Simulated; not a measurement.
# Bi2Ag2K4, PBE: a self-consistent calculation at fixed positions

Program: an electronic-structure code (development build), plane waves with its own PAW datasets. The cell is disordered. It was generated, and needn't be a real material.

## Input

Lengths are in Å, energies in eV and positions fractional. Keys for the starting density, mixing and convergence are left out.

```yaml
crystal:
  lattice:
    - [6.517262, -0.304366, 1.161772]
    - [-0.795578, 6.650301, 0.031828]
    - [0.229975, -0.422188, 6.533095]
  atoms:
    - { symbol: Bi, position: [0.022071, 0.844718, 0.420646] }
    - { symbol: Bi, position: [0.120062, 0.213862, 0.678831] }
    - { symbol: Ag, position: [0.766364, 0.435741, 0.697034] }
    - { symbol: Ag, position: [0.341419, 0.613776, 0.175306] }
    - { symbol: K, position: [0.871765, 0.362256, 0.189091] }
    - { symbol: K, position: [0.511166, 0.792581, 0.595585] }
    - { symbol: K, position: [0.385594, 0.14118, 0.034895] }
    - { symbol: K, position: [0.817882, 0.842193, 0.998301] }
kpoints:
  mp_grid: { grid: [3, 3, 3], shift: [0.5, 0.5, 0.5] }
magnetization:
  spin_polarized: false
scf:
  occupations: { method: fermi_dirac }
  lower_state_search: "off"
hamiltonian:
  pseudopotentials: { kind: paw }
  xc: pbe
basis:
  ecutwfc: 420
```

## Result

- Free energy: -46125.1639 eV per cell, -5765.6455 eV per atom (its zero depends on the PAW datasets)
- Energy extrapolated to zero smearing: -46125.1183 eV per cell
- Valence electrons: 104
- k-points at the start of the run: 14
- Spin: not polarised

Electrons near each atom are the smooth valence density's integral over a sphere (radii in Å: Bi 1.40, Ag 1.40, K 1.40). The spheres may overlap, only waves up to 11 Å⁻¹ are summed, and the values aren't ionic charges.

| Atom | Electrons |
|---|---|
| Bi 1 | 12.91 |
| Bi 2 | 12.86 |
| Ag 3 | 17.95 |
| Ag 4 | 17.97 |
| K 5 | 7.85 |
| K 6 | 7.85 |
| K 7 | 7.87 |
| K 8 | 7.89 |

Long-wave Fourier components of the smooth valence density, as the integral over the cell of the density times exp(-iG·r), in electrons:

| h k l | d, Å | Re | Im |
|---|---|---|---|
| 0 1 0 | 6.607 | -12.9 | 4.74 |
| 1 0 0 | 6.401 | 9.66 | -0.06 |
| 0 0 1 | 6.399 | -3.14 | 2.10 |
| 1 0 1 | 5.076 | -31.1 | 1.12 |
| 1 -1 0 | 4.992 | 3.77 | -0.78 |
| 0 1 -1 | 4.667 | -22.6 | -3.71 |
| 0 1 1 | 4.529 | 17.2 | -3.13 |
| 1 -1 1 | 4.339 | 10.6 | 12.7 |
| 1 1 0 | 4.284 | 10.0 | -17.8 |
| 1 0 -1 | 4.122 | 5.06 | -7.48 |
| 1 1 1 | 3.771 | 20.0 | -4.41 |
| 1 -1 -1 | 3.627 | -12.2 | 1.18 |
| 1 1 -1 | 3.380 | -28.8 | 26.3 |
| 0 2 0 | 3.303 | -8.76 | 8.52 |

This state isn't known to be the ground state.
